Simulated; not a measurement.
# Ho2Cu2As4, PBE: a self-consistent calculation at fixed positions

Program: an electronic-structure code (development build), plane waves with its own PAW datasets. The cell matches entry 1536168 of the Crystallography Open Database, at 1.034 times its volume per atom.

## Input

Lengths are in Å, energies in eV and positions fractional. Keys for the starting density, mixing and convergence are left out.

```yaml
crystal:
  lattice:
    - [3.91169717, 0.0, 0.0]
    - [0.0, 3.91169717, 0.0]
    - [0.0, 0.0, 9.91475675]
  atoms:
    - { symbol: Ho, position: [0.25, 0.25, 0.23713], spin: 4.0 }
    - { symbol: Ho, position: [0.75, 0.75, 0.76287], spin: -4.0 }
    - { symbol: Cu, position: [0.75, 0.25, 0.5], spin: 1.0 }
    - { symbol: Cu, position: [0.25, 0.75, 0.5], spin: -1.0 }
    - { symbol: As, position: [0.75, 0.25, 0.0] }
    - { symbol: As, position: [0.25, 0.75, 0.0] }
    - { symbol: As, position: [0.75, 0.75, 0.33768] }
    - { symbol: As, position: [0.25, 0.25, 0.66232] }
kpoints:
  mp_grid: { grid: [5, 5, 2], shift: [0.5, 0.5, 0.0] }
magnetization:
  spin_polarized: true
scf:
  occupations: { method: fermi_dirac, width: 0.0146 }
hamiltonian:
  pseudopotentials: { kind: paw }
  xc: pbe
basis:
  ecutwfc: 420
```

## Result

- Free energy: -55319.4693 eV per cell, -6914.9337 eV per atom (its zero depends on the PAW datasets)
- Energy extrapolated to zero smearing: -55319.4674 eV per cell
- Valence electrons: 140
- k-points at the start of the run: 26 (the crystal's symmetry wasn't imposed)
- Spin: collinear
- Total spin moment of the cell: about 0.0 μB

Electrons near each atom are the smooth valence density's integral over a sphere (radii in Å: Ho 1.40, Cu 1.40, As 1.40). The spheres may overlap, only waves up to 11 Å⁻¹ are summed, and the values aren't ionic charges. The spin moments are the program's own, from other spheres that don't overlap.

| Atom | Electrons | Spin moment, μB |
|---|---|---|
| Ho 1 | 18.86 | 3.72 |
| Ho 2 | 18.86 | -3.72 |
| Cu 3 | 18.63 | 0.00 |
| Cu 4 | 18.63 | 0.00 |
| As 5 | 14.01 | 0.00 |
| As 6 | 14.01 | 0.00 |
| As 7 | 14.30 | 0.00 |
| As 8 | 14.30 | 0.00 |

Long-wave Fourier components of the smooth valence density, as its integral over the cell times exp(-iG·r), in electrons:

| h k l | d, Å | Re | Im |
|---|---|---|---|
| 0 0 1 | 9.915 | -20.0 | 0.00 |
| 0 0 2 | 4.957 | 13.7 | 0.00 |
| 0 1 1 | 3.639 | -10.9 | 0.00 |
| 0 1 -1 | 3.639 | 10.9 | 0.00 |
| 1 0 1 | 3.639 | -10.9 | 0.00 |
| 1 0 -1 | 3.639 | 10.9 | 0.00 |
| 0 0 3 | 3.305 | 5.28 | 0.00 |
| 0 1 2 | 3.071 | -22.6 | 0.00 |
| 0 1 -2 | 3.071 | 22.6 | 0.00 |
| 1 0 2 | 3.071 | -22.6 | 0.00 |
| 1 0 -2 | 3.071 | 22.6 | 0.00 |
| 1 1 0 | 2.766 | 2.68 | -0.01 |
| 1 -1 0 | 2.766 | -2.68 | 0.01 |
| 1 1 1 | 2.664 | -1.28 | 0.00 |

This state isn't known to be the ground state. An open f shell has many self-consistent states, and a run often ends in a higher one.
